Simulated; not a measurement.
# KRhF6, a composed functional: a self-consistent calculation at fixed positions

Program: an electronic-structure code (development build), plane waves with its own PAW datasets. The cell is a known structure type with other elements put in, at an estimated volume. It was generated, and needn't be a real material.

## Input

Lengths are in Å, energies in eV and positions fractional. Keys for the starting density, mixing and convergence are left out.

```yaml
crystal:
  lattice:
    - [3.7138087, 2.1441695, 2.41608637]
    - [-3.7138087, 2.1441695, 2.41608637]
    - [0.0, -4.288339, 2.41608637]
  atoms:
    - { symbol: K, position: [0.5, 0.5001, 0.5] }
    - { symbol: Rh, position: [0.0, 0.0, 0.0] }
    - { symbol: F, position: [0.2787, 0.2787, 0.9493] }
    - { symbol: F, position: [0.9493, 0.2787, 0.2787] }
    - { symbol: F, position: [0.2787, 0.9493, 0.2787] }
    - { symbol: F, position: [0.0507, 0.7213, 0.7213] }
    - { symbol: F, position: [0.7213, 0.7213, 0.0507] }
    - { symbol: F, position: [0.7213, 0.0507, 0.7213] }
kpoints:
  mp_grid: { grid: [4, 4, 4], shift: [0.0, 0.0, 0.0] }
magnetization:
  spin_polarized: false
scf:
  occupations: { method: fermi_dirac }
  lower_state_search: "off"
hamiltonian:
  pseudopotentials: { kind: paw }
  xc:
    exchange: { pbe: { weight: 1.0, kappa: 0.631, mu: 0.1204 } }
    correlation: { pbe: { weight: 1.0, beta: 0.0394 } }
basis:
  ecutwfc: 420
```

## Result

- Free energy: -12653.9583 eV per cell, -1581.7448 eV per atom (its zero depends on the PAW datasets)
- Energy extrapolated to zero smearing: -12653.7841 eV per cell
- Valence electrons: 68
- k-points at the start of the run: 24
- Spin: not polarised

Electrons near each atom are the smooth valence density's integral over a sphere (radii in Å: K 1.40, Rh 1.40, F 0.96). The spheres may overlap, only waves up to 11 Å⁻¹ are summed, and the values aren't ionic charges.

| Atom | Electrons |
|---|---|
| K 1 | 7.82 |
| Rh 2 | 17.42 |
| F 3 | 6.66 |
| F 4 | 6.66 |
| F 5 | 6.66 |
| F 6 | 6.66 |
| F 7 | 6.66 |
| F 8 | 6.66 |

Long-wave Fourier components of the smooth valence density, as the integral over the cell of the density times exp(-iG·r), in electrons:

| h k l | d, Å | Re | Im |
|---|---|---|---|
| 0 0 1 | 4.811 | 14.2 | 0.00 |
| 1 0 0 | 4.811 | 14.2 | 0.00 |
| 0 1 0 | 4.811 | 14.2 | 0.00 |
| 1 0 -1 | 3.714 | 18.4 | 0.00 |
| 0 1 -1 | 3.714 | 18.4 | 0.00 |
| 1 -1 0 | 3.714 | 18.4 | 0.00 |
| 0 1 1 | 3.158 | 8.66 | 0.00 |
| 1 1 0 | 3.158 | 8.66 | 0.00 |
| 1 0 1 | 3.158 | 8.66 | 0.00 |
| 1 1 -1 | 2.940 | 17.1 | 0.00 |
| 1 -1 -1 | 2.940 | 17.1 | 0.00 |
| 1 -1 1 | 2.940 | 17.1 | 0.00 |
| 1 1 1 | 2.416 | -23.7 | 0.00 |
| 0 0 2 | 2.406 | 2.30 | 0.00 |

This state isn't known to be the ground state.
